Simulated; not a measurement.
# Rb2CrCl4, PBE: a self-consistent calculation at fixed positions

Program: an electronic-structure code (development build), plane waves with its own PAW datasets. The cell is strained, with displaced atoms. It was generated, and needn't be a real material.

## Input

Lengths are in Å, energies in eV and positions fractional. Keys for the starting density, mixing and convergence are left out.

```yaml
crystal:
  lattice:
    - [-0.028628, 5.184571, 0.089268]
    - [4.987358, -0.028628, 0.212504]
    - [2.153522, 2.441092, -7.851646]
  atoms:
    - { symbol: Rb, position: [0.353256, 0.360343, 0.283173] }
    - { symbol: Rb, position: [0.647285, 0.641591, 0.715977] }
    - { symbol: Cr, position: [0.005278, 0.998306, 0.999135] }
    - { symbol: Cl, position: [0.666971, 0.157319, 0.689697] }
    - { symbol: Cl, position: [0.158101, 0.668253, 0.690989] }
    - { symbol: Cl, position: [0.346125, 0.865345, 0.313956] }
    - { symbol: Cl, position: [0.853732, 0.333558, 0.311847] }
kpoints:
  mp_grid: { grid: [4, 4, 3], shift: [0.0, 0.5, 0.5] }
magnetization:
  spin_polarized: false
scf:
  occupations: { method: fermi_dirac }
  lower_state_search: "off"
hamiltonian:
  pseudopotentials: { kind: paw }
  xc: pbe
basis:
  ecutwfc: 420
```

## Result

- Free energy: -14226.4228 eV per cell, -2032.3461 eV per atom (its zero depends on the PAW datasets)
- Energy extrapolated to zero smearing: -14226.0895 eV per cell
- Valence electrons: 60
- k-points at the start of the run: 24
- Spin: not polarised

Electrons near each atom are the smooth valence density's integral over a sphere (radii in Å: Rb 1.40, Cr 1.40, Cl 1.28). The spheres may overlap, only waves up to 11 Å⁻¹ are summed, and the values aren't ionic charges.

| Atom | Electrons |
|---|---|
| Rb 1 | 7.79 |
| Rb 2 | 7.78 |
| Cr 3 | 12.40 |
| Cl 4 | 6.27 |
| Cl 5 | 6.23 |
| Cl 6 | 6.27 |
| Cl 7 | 6.24 |

Long-wave Fourier components of the smooth valence density, as its integral over the cell times exp(-iG·r), in electrons:

| h k l | d, Å | Re | Im |
|---|---|---|---|
| 0 0 1 | 7.978 | -0.20 | 0.16 |
| 1 0 0 | 4.980 | 4.22 | -0.36 |
| 1 0 1 | 4.878 | 2.72 | -0.27 |
| 0 1 0 | 4.866 | 4.55 | -0.27 |
| 0 1 1 | 4.640 | 2.20 | -0.13 |
| 0 0 2 | 3.989 | -13.8 | 0.36 |
| 0 1 -1 | 3.794 | 20.3 | 0.52 |
| 1 0 -1 | 3.778 | 20.3 | -0.47 |
| 1 0 2 | 3.648 | 19.4 | -0.27 |
| 1 -1 0 | 3.613 | 2.87 | -0.39 |
| 1 1 1 | 3.565 | 2.95 | 1.29 |
| 0 1 2 | 3.490 | 18.8 | 0.80 |
| 1 1 0 | 3.361 | 13.9 | -0.66 |
| 1 -1 1 | 3.337 | 14.3 | -0.49 |

This state isn't known to be the ground state.
